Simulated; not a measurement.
# SbRuZn, PBE: a self-consistent calculation at fixed positions

Program: an electronic-structure code (development build), plane waves with its own PAW datasets. The cell is a known structure type with other elements put in, then strained and with its atoms displaced. It was generated, and needn't be a real material.

## Input

Lengths are in Å, energies in eV and positions fractional. Keys for the starting density, mixing and convergence are left out.

```yaml
crystal:
  lattice:
    - [0.109232, 3.158967, 2.996197]
    - [3.16156, 0.045939, 3.05949]
    - [3.200013, 3.260712, 0.007486]
  atoms:
    - { symbol: Sb, position: [0.004513, 0.994469, 0.980839] }
    - { symbol: Ru, position: [0.243687, 0.249103, 0.241452] }
    - { symbol: Zn, position: [0.497066, 0.490161, 0.489098] }
kpoints:
  mp_grid: { grid: [5, 5, 5], shift: [0.0, 0.5, 0.5] }
magnetization:
  spin_polarized: false
scf:
  occupations: { method: fermi_dirac }
  lower_state_search: "off"
hamiltonian:
  pseudopotentials: { kind: paw }
  xc: pbe
basis:
  ecutwfc: 420
```

## Result

- Free energy: -15682.0835 eV per cell, -5227.3612 eV per atom (its zero depends on the PAW datasets)
- Energy extrapolated to zero smearing: -15682.0439 eV per cell
- Valence electrons: 43
- k-points at the start of the run: 63
- Spin: not polarised

Electrons near each atom are the smooth valence density's integral over a sphere (radii in Å: Sb 1.40, Ru 1.40, Zn 1.40). The spheres may overlap, only waves up to 11 Å⁻¹ are summed, and the values aren't ionic charges.

| Atom | Electrons |
|---|---|
| Sb 1 | 13.19 |
| Ru 2 | 15.22 |
| Zn 3 | 11.24 |

Long-wave Fourier components of the smooth valence density, as its integral over the cell times exp(-iG·r), in electrons:

| h k l | d, Å | Re | Im |
|---|---|---|---|
| 1 1 1 | 3.651 | -0.13 | 11.2 |
| 0 0 1 | 3.638 | 1.49 | -10.7 |
| 0 1 0 | 3.585 | 0.97 | -11.4 |
| 1 0 0 | 3.487 | 1.26 | -11.4 |
| 1 0 1 | 3.184 | 7.70 | 0.65 |
| 0 1 1 | 3.123 | 7.48 | 1.94 |
| 1 1 0 | 3.023 | 7.55 | 0.30 |
| 1 1 2 | 2.284 | 20.5 | 4.26 |
| 0 1 -1 | 2.213 | 20.2 | -0.94 |
| 1 2 1 | 2.198 | 19.8 | 3.18 |
| 1 -1 0 | 2.179 | 19.9 | -0.49 |
| 2 1 1 | 2.172 | 19.6 | 2.66 |
| 1 0 -1 | 2.147 | 19.5 | -1.38 |
| 1 0 2 | 1.938 | -1.45 | 5.59 |

This state isn't known to be the ground state.
